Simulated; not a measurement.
# O4C4H2Sr2, a composed functional: a self-consistent calculation at fixed positions

Program: an electronic-structure code (development build), plane waves with its own PAW datasets. The cell is a known structure type with other elements put in, at an estimated volume, with no exact symmetry. It was generated, and needn't be a real material.

## Input

Lengths are in Å, energies in eV and positions fractional. Keys for the starting density, mixing and convergence are left out.

```yaml
crystal:
  lattice:
    - [3.83817207, 0.01985108, -0.02051699]
    - [1.14096966, 5.45180901, -0.0446592]
    - [0.47176546, 1.80921928, 7.78253442]
  atoms:
    - { symbol: O, position: [0.912822, 0.81897, 0.719687] }
    - { symbol: O, position: [0.104713, 0.193949, 0.27755] }
    - { symbol: O, position: [0.617871, 0.274881, 0.648949] }
    - { symbol: O, position: [0.460298, 0.731082, 0.350992] }
    - { symbol: C, position: [0.79025, 0.047602, 0.73756] }
    - { symbol: C, position: [0.205673, 0.954525, 0.235411] }
    - { symbol: C, position: [0.930499, 0.103156, 0.928552] }
    - { symbol: C, position: [0.040975, 0.887983, 0.072831] }
    - { symbol: H, position: [0.863375, 0.327547, 0.948146] }
    - { symbol: H, position: [0.12031, 0.700457, 0.057686] }
    - { symbol: Sr, position: [0.411203, 0.698293, 0.602067] }
    - { symbol: Sr, position: [0.519166, 0.336449, 0.365026] }
kpoints:
  mp_grid: { grid: [5, 4, 3], shift: [0.0, 0.0, 0.5] }
magnetization:
  spin_polarized: false
scf:
  occupations: { method: fermi_dirac }
  lower_state_search: "off"
hamiltonian:
  pseudopotentials: { kind: paw }
  xc: { exchange: r2scan, correlation: pbe }
basis:
  ecutwfc: 500
```

## Result

- Free energy: -10419.2513 eV per cell, -868.2709 eV per atom (its zero depends on the PAW datasets)
- Energy extrapolated to zero smearing: -10419.2489 eV per cell
- Valence electrons: 62
- k-points at the start of the run: 31
- Spin: not polarised

Electrons near each atom are the smooth valence density's integral over a sphere (radii in Å: O 0.95, C 1.06, H 0.66, Sr 1.40). The spheres may overlap, only waves up to 11 Å⁻¹ are summed, and the values aren't ionic charges.

| Atom | Electrons |
|---|---|
| O 1 | 6.02 |
| O 2 | 5.90 |
| O 3 | 5.95 |
| O 4 | 5.88 |
| C 5 | 4.87 |
| C 6 | 4.19 |
| C 7 | 3.97 |
| C 8 | 4.25 |
| H 9 | 0.70 |
| H 10 | 0.91 |
| Sr 11 | 8.59 |
| Sr 12 | 8.46 |

Long-wave Fourier components of the smooth valence density, as its integral over the cell times exp(-iG·r), in electrons:

| h k l | d, Å | Re | Im |
|---|---|---|---|
| 0 0 1 | 7.798 | -13.0 | -1.44 |
| 0 1 0 | 5.314 | 7.41 | 0.69 |
| 0 1 1 | 4.922 | 3.06 | 0.37 |
| 0 1 -1 | 4.002 | 12.6 | -2.40 |
| 0 0 2 | 3.899 | -12.3 | -0.78 |
| 1 0 0 | 3.753 | -3.62 | -0.19 |
| 0 1 2 | 3.534 | 1.65 | 0.41 |
| 1 1 0 | 3.409 | 19.0 | 0.00 |
| 1 0 1 | 3.392 | 3.61 | 2.91 |
| 1 0 -1 | 3.371 | 28.2 | -1.60 |
| 1 1 1 | 3.308 | -16.4 | 3.40 |
| 1 1 -1 | 2.966 | 8.66 | -1.56 |
| 0 1 -2 | 2.859 | -10.3 | 3.43 |
| 1 -1 0 | 2.808 | 6.25 | 0.73 |

This state isn't known to be the ground state.
